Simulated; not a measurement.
# Pr2CoSi4, PBE: a self-consistent calculation at fixed positions

Program: an electronic-structure code (development build), plane waves with its own PAW datasets. The cell is a crystal's, with a point defect. It was generated, and needn't be a real material.

## Input

Lengths are in Å, energies in eV and positions fractional. Keys for the starting density, mixing and convergence are left out.

```yaml
crystal:
  lattice:
    - [4.062073, -0.07796, 0.10991]
    - [2.192922, -8.505466, 0.087103]
    - [-0.107579, 0.015153, -4.024104]
  atoms:
    - { symbol: Pr, position: [0.0825, 0.790645, 0.743906] }
    - { symbol: Pr, position: [0.913903, 0.209132, 0.220792] }
    - { symbol: Co, position: [0.727612, 0.491503, 0.733075] }
    - { symbol: Si, position: [0.476315, 0.069573, 0.782689] }
    - { symbol: Si, position: [0.549683, 0.908317, 0.26255] }
    - { symbol: Si, position: [0.322486, 0.377565, 0.742601] }
    - { symbol: Si, position: [0.660433, 0.648103, 0.263908] }
kpoints:
  mp_grid: { grid: [5, 2, 5], shift: [0.0, 0.5, 0.0] }
magnetization:
  spin_polarized: false
scf:
  occupations: { method: fermi_dirac }
  lower_state_search: "off"
hamiltonian:
  pseudopotentials: { kind: paw }
  xc: pbe
basis:
  ecutwfc: 420
```

## Result

- Free energy: -21541.0041 eV per cell, -3077.2863 eV per atom (its zero depends on the PAW datasets)
- Energy extrapolated to zero smearing: -21540.6078 eV per cell
- Valence electrons: 59
- k-points at the start of the run: 25
- Spin: not polarised

Electrons near each atom are the smooth valence density's integral over a sphere (radii in Å: Pr 1.40, Co 1.39, Si 1.40). The spheres may overlap, only waves up to 11 Å⁻¹ are summed, and the values aren't ionic charges.

| Atom | Electrons |
|---|---|
| Pr 1 | 10.50 |
| Pr 2 | 10.44 |
| Co 3 | 16.94 |
| Si 4 | 3.49 |
| Si 5 | 3.67 |
| Si 6 | 3.44 |
| Si 7 | 3.51 |

Long-wave Fourier components of the smooth valence density, as its integral over the cell times exp(-iG·r), in electrons:

| h k l | d, Å | Re | Im |
|---|---|---|---|
| 0 1 0 | 8.462 | -9.01 | -0.06 |
| 0 2 0 | 4.231 | 1.84 | 1.94 |
| 0 0 1 | 4.020 | -0.39 | 14.3 |
| 1 1 0 | 3.978 | 8.70 | -13.7 |
| 1 0 0 | 3.910 | 5.66 | 14.4 |
| 0 1 -1 | 3.639 | 10.8 | 12.0 |
| 0 1 1 | 3.622 | -6.52 | -15.5 |
| 1 2 0 | 3.354 | -9.19 | 12.4 |
| 1 -1 0 | 3.235 | -1.45 | -12.4 |
| 0 2 -1 | 2.923 | 4.93 | -13.7 |
| 1 1 -1 | 2.907 | -2.17 | -1.88 |
| 0 2 1 | 2.905 | -8.58 | 11.8 |
| 1 0 -1 | 2.876 | 5.72 | 0.68 |
| 0 3 0 | 2.821 | -17.6 | -2.38 |

This state isn't known to be the ground state.
